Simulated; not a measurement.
# PbF5Co, a composed functional +U: a self-consistent calculation at fixed positions

Program: an electronic-structure code (development build), plane waves with its own PAW datasets. The cell is a crystal's, with a point defect. It was generated, and needn't be a real material.

## Input

Lengths are in Å, energies in eV and positions fractional. Keys for the starting density, mixing and convergence are left out.

```yaml
crystal:
  lattice:
    - [2.610204, 4.496196, 0.071691]
    - [-2.615361, 4.499173, 0.022893]
    - [0.045896, -2.949016, 4.701883]
  atoms:
    - { symbol: Pb, position: [0.514792, 0.515196, 0.510388] }
    - { symbol: F, position: [0.248431, 0.619678, 0.772437] }
    - { symbol: F, position: [0.867325, 0.26211, 0.76092] }
    - { symbol: F, position: [0.624504, 0.896454, 0.750443] }
    - { symbol: F, position: [0.755417, 0.37713, 0.250527] }
    - { symbol: F, position: [0.105951, 0.752072, 0.247069] }
    - { symbol: Co, position: [0.990409, 0.981278, 0.976426], spin: 3.0 }
kpoints:
  mp_grid: { grid: [4, 4, 4], shift: [0.5, 0.5, 0.0] }
magnetization:
  spin_polarized: true
scf:
  occupations: { method: fermi_dirac }
hamiltonian:
  pseudopotentials: { kind: paw }
  xc: { exchange: { slater: 0.37, rpbe: 0.63 }, correlation: pbe }
  hubbard:
    sites: [{ species: Co, l: d, u: 5.32, j: 0.68 }]
    projectors: all-electron-ortho-atomic
basis:
  ecutwfc: 420
```

## Result

- Free energy: -20863.1161 eV per cell, -2980.4452 eV per atom (its zero depends on the PAW datasets)
- Energy extrapolated to zero smearing: -20863.0806 eV per cell
- Valence electrons: 66
- k-points at the start of the run: 32
- Spin: collinear
- Total spin moment of the cell: about 2.5 μB

Electrons near each atom are the smooth valence density's integral over a sphere (radii in Å: Pb 1.40, F 0.96, Co 1.39). The spheres may overlap, only waves up to 11 Å⁻¹ are summed, and the values aren't ionic charges. The spin moments are the program's own, from other spheres that don't overlap.

| Atom | Electrons | Spin moment, μB |
|---|---|---|
| Pb 1 | 12.39 | -0.04 |
| F 2 | 6.72 | -0.01 |
| F 3 | 6.74 | -0.02 |
| F 4 | 6.77 | 0.02 |
| F 5 | 6.74 | -0.04 |
| F 6 | 6.70 | -0.03 |
| Co 7 | 16.63 | 2.48 |

Eigenvalues of the Hubbard occupation matrices (spin up; spin down):

- Co 7 3d: 0.98 0.99 1.00 1.00 1.00; 0.04 0.07 0.11 0.99 1.00

Long-wave Fourier components of the smooth valence density, as its integral over the cell times exp(-iG·r), in electrons:

| h k l | d, Å | Re | Im |
|---|---|---|---|
| 0 0 1 | 4.732 | 5.55 | 9.16 |
| 1 0 0 | 4.336 | 9.42 | 6.95 |
| 0 1 0 | 4.301 | -0.25 | 6.31 |
| 1 1 -1 | 4.261 | 5.97 | 7.94 |
| 1 1 0 | 3.835 | 32.5 | 1.93 |
| 0 1 -1 | 3.823 | 21.8 | -4.65 |
| 1 0 -1 | 3.764 | 23.1 | 3.12 |
| 1 0 1 | 2.827 | 18.6 | -3.62 |
| 0 1 1 | 2.784 | 17.8 | 6.10 |
| 1 1 -2 | 2.758 | 10.4 | -3.96 |
| 1 -1 0 | 2.612 | 3.11 | 3.61 |
| 1 2 -1 | 2.602 | 7.10 | 4.54 |
| 2 1 -1 | 2.599 | 7.13 | -3.82 |
| 1 1 1 | 2.424 | 5.04 | 0.79 |

This state isn't known to be the ground state.
